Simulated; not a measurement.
# Mg2Ge2O6, a composed functional: a self-consistent calculation at fixed positions

Program: an electronic-structure code (development build), plane waves with its own PAW datasets. The cell is strained, with displaced atoms. It was generated, and needn't be a real material.

## Input

Lengths are in Å, energies in eV and positions fractional. Keys for the starting density, mixing and convergence are left out.

```yaml
crystal:
  lattice:
    - [2.565794, 4.394286, -0.031969]
    - [-2.558232, 4.38992, 0.020936]
    - [-2.609837, 1.455938, 4.717153]
  atoms:
    - { symbol: Mg, position: [0.385294, 0.260707, 0.074497] }
    - { symbol: Mg, position: [0.701878, 0.685066, 0.941928] }
    - { symbol: Ge, position: [0.148958, 0.713006, 0.436938] }
    - { symbol: Ge, position: [0.783555, 0.32445, 0.520238] }
    - { symbol: O, position: [0.609238, 0.204623, 0.761293] }
    - { symbol: O, position: [0.192941, 0.819989, 0.737356] }
    - { symbol: O, position: [0.992399, 0.447414, 0.73371] }
    - { symbol: O, position: [0.478622, 0.737795, 0.292132] }
    - { symbol: O, position: [0.802005, 0.186351, 0.242915] }
    - { symbol: O, position: [0.046198, 0.498622, 0.254961] }
kpoints:
  mp_grid: { grid: [3, 3, 2], shift: [0, 0, 0] }
magnetization:
  spin_polarized: false
scf:
  occupations: { method: cold, width: 0.062 }
hamiltonian:
  pseudopotentials: { kind: paw }
  xc:
    exchange: pbe
    correlation: pbe
    exx: [{ coeff: 0.338, omega: 0.625 }, { coeff: 0.033 }]
basis:
  ecutwfc: 420
```

## Result

The hybrid ran on the mesh above. Its free energy and density were then corrected to a 4×5×4 mesh, by adding the change that a PBE run showed between the two meshes.

- Free energy: -15845.7674 eV per cell, -1584.5767 eV per atom (its zero depends on the PAW datasets)
- Valence electrons: 84
- k-points at the start of the run: 10
- Spin: not polarised

Electrons near each atom are the smooth valence density's integral over a sphere (radii in Å: Mg 1.40, Ge 1.40, O 0.95). The spheres may overlap, only waves up to 11 Å⁻¹ are summed, and the values aren't ionic charges.

| Atom | Electrons |
|---|---|
| Mg 1 | 9.34 |
| Mg 2 | 9.49 |
| Ge 3 | 13.65 |
| Ge 4 | 15.09 |
| O 5 | 5.91 |
| O 6 | 5.71 |
| O 7 | 5.73 |
| O 8 | 5.97 |
| O 9 | 5.84 |
| O 10 | 5.75 |

Long-wave Fourier components of the smooth valence density, as the integral over the cell of the density times exp(-iG·r), in electrons:

| h k l | d, Å | Re | Im |
|---|---|---|---|
| 0 0 1 | 4.692 | -8.68 | -3.39 |
| 0 1 1 | 4.239 | 5.91 | -0.68 |
| 1 0 0 | 4.202 | 5.16 | 5.65 |
| 1 1 0 | 4.196 | 8.41 | 1.83 |
| 1 0 -1 | 3.781 | -9.49 | 0.06 |
| 1 1 1 | 3.722 | -20.6 | 1.42 |
| 0 1 0 | 3.717 | -15.5 | -1.38 |
| 0 1 2 | 2.776 | -23.4 | -0.82 |
| 1 1 -1 | 2.749 | -23.4 | 1.93 |
| 1 0 1 | 2.730 | -17.8 | 1.73 |
| 1 -1 -1 | 2.562 | 17.4 | 0.12 |
| 2 1 0 | 2.544 | 17.4 | 2.60 |
| 1 2 1 | 2.540 | 19.6 | 0.63 |
| 1 0 -2 | 2.397 | -1.88 | 1.55 |

This state isn't known to be the ground state.
